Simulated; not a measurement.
# MnBi2Te4, a composed functional: a self-consistent calculation at fixed positions

Program: an electronic-structure code (development build), plane waves with its own PAW datasets. The cell is strained, with displaced atoms. It was generated, and needn't be a real material.

## Input

Lengths are in Å, energies in eV and positions fractional. Keys for the starting density, mixing and convergence are left out.

```yaml
crystal:
  lattice:
    - [2.126305, 3.692534, 0.023571]
    - [-2.240399, 3.758405, -0.015767]
    - [0.161815, -2.469469, 14.002483]
  atoms:
    - { symbol: Mn, position: [0.978971, 0.013272, 0.012165] }
    - { symbol: Bi, position: [0.424183, 0.448153, 0.277196] }
    - { symbol: Bi, position: [0.578167, 0.564509, 0.71825] }
    - { symbol: Te, position: [0.16894, 0.096556, 0.392233] }
    - { symbol: Te, position: [0.896571, 0.842892, 0.600749] }
    - { symbol: Te, position: [0.300906, 0.280926, 0.878832] }
    - { symbol: Te, position: [0.691127, 0.71877, 0.121986] }
kpoints:
  mp_grid: { grid: [5, 5, 2], shift: [0.5, 0.5, 0.5] }
magnetization:
  spin_polarized: false
scf:
  occupations: { method: fermi_dirac }
  lower_state_search: "off"
hamiltonian:
  pseudopotentials: { kind: paw }
  xc:
    exchange: { pbe: { weight: 1.0, kappa: 1.146, mu: 0.2389 } }
    correlation: lda
basis:
  ecutwfc: 420
```

## Result

- Free energy: -57262.5172 eV per cell, -8180.3596 eV per atom (its zero depends on the PAW datasets)
- Energy extrapolated to zero smearing: -57262.3647 eV per cell
- Valence electrons: 109
- k-points at the start of the run: 25
- Spin: not polarised

Electrons near each atom are the smooth valence density's integral over a sphere (radii in Å: Mn 1.40, Bi 1.40, Te 1.40). The spheres may overlap, only waves up to 11 Å⁻¹ are summed, and the values aren't ionic charges.

| Atom | Electrons |
|---|---|
| Mn 1 | 13.91 |
| Bi 2 | 12.76 |
| Bi 3 | 12.73 |
| Te 4 | 14.16 |
| Te 5 | 14.15 |
| Te 6 | 14.08 |
| Te 7 | 14.13 |

Long-wave Fourier components of the smooth valence density, as its integral over the cell times exp(-iG·r), in electrons:

| h k l | d, Å | Re | Im |
|---|---|---|---|
| 0 0 1 | 14.003 | 7.18 | -1.79 |
| 0 0 2 | 7.002 | -1.88 | -2.46 |
| 0 0 3 | 4.668 | 17.0 | -1.59 |
| 0 1 0 | 3.796 | 4.66 | 2.67 |
| 0 1 -1 | 3.765 | 0.87 | -1.13 |
| 1 1 -1 | 3.709 | 4.19 | 1.73 |
| 1 0 0 | 3.708 | 1.36 | -1.45 |
| 1 1 0 | 3.668 | 3.39 | -0.49 |
| 1 0 -1 | 3.650 | 2.08 | 1.90 |
| 0 1 1 | 3.571 | -1.38 | -6.28 |
| 1 0 1 | 3.522 | -6.00 | 4.62 |
| 1 1 -2 | 3.507 | -5.97 | 4.32 |
| 0 0 4 | 3.501 | -15.5 | -4.09 |
| 0 1 -2 | 3.494 | -7.10 | -1.86 |

This state isn't known to be the ground state.
